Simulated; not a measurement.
# Rh4NO7Zn2, r2SCAN: a self-consistent calculation at fixed positions

Program: an electronic-structure code (development build), plane waves with its own PAW datasets. The cell is a crystal's, with a point defect. It was generated, and needn't be a real material.

## Input

Lengths are in Å, energies in eV and positions fractional. Keys for the starting density, mixing and convergence are left out.

```yaml
crystal:
  lattice:
    - [0.000473, 4.289411, 4.303499]
    - [4.298108, 0.000403, 4.303569]
    - [4.29393, 4.285303, 0.004581]
  atoms:
    - { symbol: Rh, position: [0.662235, 0.634595, 0.586439] }
    - { symbol: Rh, position: [0.092109, 0.625742, 0.614108] }
    - { symbol: Rh, position: [0.598304, 0.633365, 0.176711] }
    - { symbol: Rh, position: [0.577184, 0.09738, 0.702631] }
    - { symbol: "N", position: [0.338701, 0.382492, 0.365421] }
    - { symbol: O, position: [0.382698, 0.917544, 0.871759] }
    - { symbol: O, position: [0.406312, 0.449981, 0.800315] }
    - { symbol: O, position: [0.885855, 0.395533, 0.862963] }
    - { symbol: O, position: [0.818003, 0.373714, 0.380608] }
    - { symbol: O, position: [0.845994, 0.892877, 0.85934] }
    - { symbol: O, position: [0.367618, 0.897733, 0.347179] }
    - { symbol: O, position: [0.827322, 0.922694, 0.364972] }
    - { symbol: Zn, position: [0.027584, 0.96329, 0.952071] }
    - { symbol: Zn, position: [0.242291, 0.205828, 0.292917] }
kpoints:
  mp_grid: { grid: [4, 4, 4], shift: [0.0, 0.0, 0.0] }
magnetization:
  spin_polarized: false
scf:
  occupations: { method: fermi_dirac, width: 0.1326 }
  lower_state_search: "off"
hamiltonian:
  pseudopotentials: { kind: paw }
  xc: r2scan
basis:
  ecutwfc: 500
```

## Result

- Free energy: -36661.6236 eV per cell, -2618.6874 eV per atom (its zero depends on the PAW datasets)
- Energy extrapolated to zero smearing: -36661.4136 eV per cell
- Valence electrons: 139
- k-points at the start of the run: 36
- Spin: not polarised

Electrons near each atom are the smooth valence density's integral over a sphere (radii in Å: Rh 1.40, N 1.02, O 0.95, Zn 1.40). The spheres may overlap, only waves up to 11 Å⁻¹ are summed, and the values aren't ionic charges.

| Atom | Electrons |
|---|---|
| Rh 1 | 16.54 |
| Rh 2 | 16.40 |
| Rh 3 | 16.71 |
| Rh 4 | 17.45 |
| N 5 | 4.81 |
| O 6 | 6.01 |
| O 7 | 5.64 |
| O 8 | 5.64 |
| O 9 | 5.73 |
| O 10 | 5.85 |
| O 11 | 5.97 |
| O 12 | 5.65 |
| Zn 13 | 12.06 |
| Zn 14 | 13.09 |

Long-wave Fourier components of the smooth valence density, as its integral over the cell times exp(-iG·r), in electrons:

| h k l | d, Å | Re | Im |
|---|---|---|---|
| 1 1 1 | 4.961 | -11.9 | -7.80 |
| 0 1 0 | 4.961 | -2.82 | 15.3 |
| 1 0 0 | 4.960 | -11.4 | 10.3 |
| 0 0 1 | 4.954 | -14.6 | 12.2 |
| 1 1 0 | 4.301 | -9.62 | -4.98 |
| 0 1 1 | 4.296 | 10.9 | 2.39 |
| 1 0 1 | 4.287 | -2.77 | 2.36 |
| 1 2 1 | 3.041 | 13.5 | 2.71 |
| 2 1 1 | 3.038 | 20.1 | -1.77 |
| 1 0 -1 | 3.038 | 12.8 | -5.04 |
| 1 -1 0 | 3.036 | 14.1 | -6.00 |
| 0 1 -1 | 3.035 | 18.9 | -4.42 |
| 1 1 2 | 3.033 | 15.6 | 2.29 |
| 2 2 1 | 2.594 | 19.1 | -4.30 |

This state isn't known to be the ground state.
